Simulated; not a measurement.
# B8C16N8, r2SCAN: a self-consistent calculation at fixed positions

Program: an electronic-structure code (development build), plane waves with its own PAW datasets. The cell is disordered. It was generated, and needn't be a real material.

## Input

Lengths are in Å, energies in eV and positions fractional. Keys for the starting density, mixing and convergence are left out.

```yaml
crystal:
  lattice:
    - [5.199061, 0.03089, -0.545386]
    - [0.594608, 6.422793, 0.223217]
    - [-0.531664, 0.781109, 5.936589]
  atoms:
    - { symbol: B, position: [0.616205, 0.482357, 0.384047] }
    - { symbol: B, position: [0.924272, 0.058356, 0.725724] }
    - { symbol: B, position: [0.071579, 0.897583, 0.225075] }
    - { symbol: B, position: [0.957305, 0.868122, 0.51093] }
    - { symbol: B, position: [0.368792, 0.535696, 0.919543] }
    - { symbol: B, position: [0.519357, 0.788423, 0.346815] }
    - { symbol: B, position: [0.211279, 0.05303, 0.989202] }
    - { symbol: B, position: [0.843415, 0.679183, 0.266305] }
    - { symbol: C, position: [0.188637, 0.817574, 0.802296] }
    - { symbol: C, position: [0.342655, 0.07261, 0.723722] }
    - { symbol: C, position: [0.651415, 0.888517, 0.661571] }
    - { symbol: C, position: [0.796961, 0.633939, 0.58482] }
    - { symbol: C, position: [0.480611, 0.639871, 0.655918] }
    - { symbol: C, position: [0.274821, 0.596809, 0.391186] }
    - { symbol: C, position: [0.459792, 0.251971, 0.50918] }
    - { symbol: C, position: [0.517058, 0.853918, 0.955039] }
    - { symbol: C, position: [0.604342, 0.245027, 0.241198] }
    - { symbol: C, position: [0.169923, 0.673325, 0.085613] }
    - { symbol: C, position: [0.344094, 0.08507, 0.294197] }
    - { symbol: C, position: [0.081801, 0.130846, 0.468829] }
    - { symbol: C, position: [0.74746, 0.436395, 0.818535] }
    - { symbol: C, position: [0.09267, 0.30312, 0.740164] }
    - { symbol: C, position: [0.864379, 0.684142, 0.881312] }
    - { symbol: C, position: [0.755039, 0.179984, 0.000595] }
    - { symbol: "N", position: [0.958872, 0.300813, 0.206589] }
    - { symbol: "N", position: [0.141996, 0.599959, 0.640295] }
    - { symbol: "N", position: [0.309462, 0.892468, 0.529996] }
    - { symbol: "N", position: [0.693243, 0.49193, 0.095182] }
    - { symbol: "N", position: [0.461841, 0.305195, 0.795813] }
    - { symbol: "N", position: [0.725443, 0.978248, 0.232981] }
    - { symbol: "N", position: [0.029699, 0.430322, 0.44477] }
    - { symbol: "N", position: [0.071987, 0.43387, 0.97964] }
kpoints:
  mp_grid: { grid: [4, 3, 3], shift: [0.0, 0.0, 0.0] }
magnetization:
  spin_polarized: false
scf:
  occupations: { method: tetrahedron }
  lower_state_search: "off"
hamiltonian:
  pseudopotentials: { kind: paw }
  xc: r2scan
basis:
  ecutwfc: 500
```

## Result

- Free energy: -8245.3171 eV per cell, -257.6662 eV per atom (its zero depends on the PAW datasets)
- Valence electrons: 128
- k-points at the start of the run: 19
- Spin: not polarised

Electrons near each atom are the smooth valence density's integral over a sphere (radii in Å: B 1.15, C 1.06, N 1.02). The spheres may overlap, only waves up to 11 Å⁻¹ are summed, and the values aren't ionic charges.

| Atom | Electrons |
|---|---|
| B 1 | 3.15 |
| B 2 | 2.99 |
| B 3 | 3.13 |
| B 4 | 3.45 |
| B 5 | 3.27 |
| B 6 | 3.18 |
| B 7 | 2.99 |
| B 8 | 3.12 |
| C 9 | 4.04 |
| C 10 | 4.05 |
| C 11 | 3.85 |
| C 12 | 4.20 |
| C 13 | 4.11 |
| C 14 | 3.93 |
| C 15 | 3.69 |
| C 16 | 3.60 |
| C 17 | 3.80 |
| C 18 | 3.90 |
| C 19 | 3.84 |
| C 20 | 3.92 |
| C 21 | 3.97 |
| C 22 | 3.78 |
| C 23 | 3.86 |
| C 24 | 3.72 |
| N 25 | 4.92 |
| N 26 | 5.14 |
| N 27 | 5.21 |
| N 28 | 5.02 |
| N 29 | 4.98 |
| N 30 | 4.94 |
| N 31 | 4.98 |
| N 32 | 4.98 |

Long-wave Fourier components of the smooth valence density, as the integral over the cell of the density times exp(-iG·r), in electrons:

| h k l | d, Å | Re | Im |
|---|---|---|---|
| 0 1 0 | 6.324 | -6.82 | 1.17 |
| 0 0 1 | 5.808 | -4.43 | 4.64 |
| 1 0 0 | 5.090 | 2.78 | -3.24 |
| 0 1 1 | 4.714 | -8.56 | -7.36 |
| 1 0 -1 | 4.298 | -6.78 | 10.6 |
| 1 1 0 | 4.238 | -4.61 | -4.60 |
| 0 1 -1 | 3.944 | 0.30 | -1.08 |
| 1 -1 0 | 3.740 | -8.77 | -2.72 |
| 1 -1 -1 | 3.594 | -7.06 | -3.79 |
| 1 1 -1 | 3.516 | 3.60 | 2.95 |
| 1 0 1 | 3.485 | 7.95 | 5.11 |
| 1 1 1 | 3.338 | 2.57 | -2.02 |
| 0 2 0 | 3.162 | 1.76 | 1.57 |
| 0 2 1 | 3.010 | -0.79 | 0.26 |

This state isn't known to be the ground state.
